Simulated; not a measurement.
# O2Eu2Cl2, PBE +U: a self-consistent calculation at fixed positions

Program: an electronic-structure code (development build), plane waves with its own PAW datasets. The cell is strained, with displaced atoms. It was generated, and needn't be a real material.

## Input

Lengths are in Å, energies in eV and positions fractional. Keys for the starting density, mixing and convergence are left out.

```yaml
crystal:
  lattice:
    - [3.947976, 0.033893, -0.035538]
    - [0.033893, 4.056003, 0.036454]
    - [-0.060013, 0.06156, 6.559685]
  atoms:
    - { symbol: O, position: [0.984232, 0.014984, 0.003214] }
    - { symbol: O, position: [0.497168, 0.526474, 0.999435] }
    - { symbol: Eu, position: [0.997072, 0.480264, 0.169292], spin: 7, spin_axis: [-0.00915, 0.00938, 0.99991] }
    - { symbol: Eu, position: [0.490504, 0.001258, 0.829272], spin: -7, spin_axis: [-0.00915, 0.00938, 0.99991] }
    - { symbol: Cl, position: [0.992111, 0.494111, 0.649213] }
    - { symbol: Cl, position: [0.505015, 0.995712, 0.380617] }
kpoints:
  mp_grid: { grid: [5, 5, 3], shift: [0.5, 0.0, 0.5] }
magnetization:
  noncollinear: true
  spin_orbit: false
scf:
  occupations: { method: fermi_dirac }
hamiltonian:
  pseudopotentials: { kind: paw }
  xc: pbe
  hubbard:
    sites: [{ species: Eu, l: f, u_eff: 6.91 }]
    projectors: all-electron-ortho-atomic
basis:
  ecutwfc: 420
```

## Result

- Free energy: -20835.6277 eV per cell, -3472.6046 eV per atom (its zero depends on the PAW datasets)
- Energy extrapolated to zero smearing: -20835.6277 eV per cell
- Valence electrons: 60
- k-points at the start of the run: 75
- Spin: spinor wavefunctions
- Total spin moment of the cell: about (0.0, 0.0, 0.0) μB

Electrons near each atom are the smooth valence density's integral over a sphere (radii in Å: O 0.95, Eu 1.40, Cl 1.28). The spheres may overlap, only waves up to 11 Å⁻¹ are summed, and the values aren't ionic charges. The spin moments are the program's own, under a smooth weight round each atom that overlaps its neighbours', so an atom can show some of a neighbour's spin and they needn't add up to the total.

| Atom | Electrons | Spin moment (x, y, z), μB |
|---|---|---|
| O 1 | 5.76 | 0.00, 0.00, 0.00 |
| O 2 | 5.75 | 0.00, 0.00, 0.01 |
| Eu 3 | 14.70 | -0.05, 0.05, 5.75 |
| Eu 4 | 14.70 | 0.05, -0.05, -5.75 |
| Cl 5 | 6.28 | 0.00, 0.00, 0.00 |
| Cl 6 | 6.26 | 0.00, 0.00, 0.00 |

Eigenvalues of the Hubbard occupation matrices (spin and orbital together):

- Eu 3 4f: 0.00 0.00 0.01 0.01 0.01 0.01 0.01 0.04 1.00 1.00 1.00 1.00 1.00 1.00
- Eu 4 4f: 0.00 0.00 0.01 0.01 0.01 0.01 0.01 0.04 1.00 1.00 1.00 1.00 1.00 1.00

Long-wave Fourier components of the smooth valence density, as the integral over the cell of the density times exp(-iG·r), in electrons:

| h k l | d, Å | Re | Im |
|---|---|---|---|
| 0 0 1 | 6.558 | 17.5 | 0.74 |
| 0 1 0 | 4.055 | 0.15 | -1.24 |
| 1 0 0 | 3.947 | -0.02 | 0.33 |
| 0 1 1 | 3.478 | -1.47 | 11.9 |
| 0 1 -1 | 3.421 | 0.28 | -12.4 |
| 1 0 -1 | 3.410 | -0.01 | 12.4 |
| 1 0 1 | 3.355 | 1.29 | -12.3 |
| 0 0 2 | 3.279 | -2.20 | -0.10 |
| 1 1 0 | 2.853 | -15.8 | -2.66 |
| 1 -1 0 | 2.804 | -15.6 | 2.12 |
| 1 1 -1 | 2.616 | 4.46 | -0.72 |
| 1 1 1 | 2.616 | 3.57 | -1.77 |
| 1 -1 -1 | 2.603 | 2.46 | 2.11 |
| 0 1 2 | 2.573 | -0.09 | 19.9 |

This state isn't known to be the ground state.
